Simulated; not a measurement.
# Ag2TbIn, r2SCAN: a self-consistent calculation at fixed positions

Program: an electronic-structure code (development build), plane waves with its own PAW datasets. The cell is a crystal's, with a point defect. It was generated, and needn't be a real material.

## Input

Lengths are in Å, energies in eV and positions fractional. Keys for the starting density, mixing and convergence are left out.

```yaml
crystal:
  lattice:
    - [-0.065626, 3.55911, 3.542241]
    - [3.435297, 0.032376, 3.444239]
    - [3.520166, 3.545977, -0.052493]
  atoms:
    - { symbol: Ag, position: [0.239306, 0.269493, 0.245247] }
    - { symbol: Ag, position: [0.756578, 0.75055, 0.745505] }
    - { symbol: Tb, position: [0.000312, 0.006829, 0.987871] }
    - { symbol: In, position: [0.529282, 0.518302, 0.449963] }
kpoints:
  mp_grid: { grid: [4, 5, 5], shift: [0.0, 0.5, 0.5] }
magnetization:
  spin_polarized: false
scf:
  occupations: { method: methfessel_paxton, width: 0.0286 }
hamiltonian:
  pseudopotentials: { kind: paw }
  xc: r2scan
basis:
  ecutwfc: 500
```

## Result

- Free energy: -30772.3441 eV per cell, -7693.0860 eV per atom (its zero depends on the PAW datasets)
- Energy extrapolated to zero smearing: -30772.3444 eV per cell
- Valence electrons: 70
- k-points at the start of the run: 51
- Spin: not polarised

Electrons near each atom are the smooth valence density's integral over a sphere (radii in Å: Ag 1.40, Tb 1.40, In 1.40). The spheres may overlap, only waves up to 11 Å⁻¹ are summed, and the values aren't ionic charges.

| Atom | Electrons |
|---|---|
| Ag 1 | 18.12 |
| Ag 2 | 18.12 |
| Tb 3 | 16.78 |
| In 4 | 11.46 |

Long-wave Fourier components of the smooth valence density, as its integral over the cell times exp(-iG·r), in electrons:

| h k l | d, Å | Re | Im |
|---|---|---|---|
| 1 0 0 | 4.135 | 6.40 | 1.74 |
| 0 0 1 | 4.114 | 5.03 | -1.87 |
| 1 1 1 | 4.033 | 4.67 | 0.29 |
| 0 1 0 | 3.983 | 2.79 | 0.59 |
| 1 0 1 | 3.536 | -6.59 | 0.91 |
| 1 1 0 | 3.517 | -6.91 | -1.71 |
| 0 1 1 | 3.508 | -6.65 | 3.08 |
| 1 0 -1 | 2.539 | 37.5 | -4.17 |
| 2 1 1 | 2.510 | 37.8 | -0.94 |
| 1 1 2 | 2.498 | 37.4 | 3.25 |
| 1 -1 0 | 2.483 | 37.3 | 1.59 |
| 0 1 -1 | 2.477 | 36.7 | -5.70 |
| 1 2 1 | 2.432 | 36.6 | -2.48 |
| 2 1 0 | 2.153 | 2.94 | 2.07 |

This state isn't known to be the ground state.
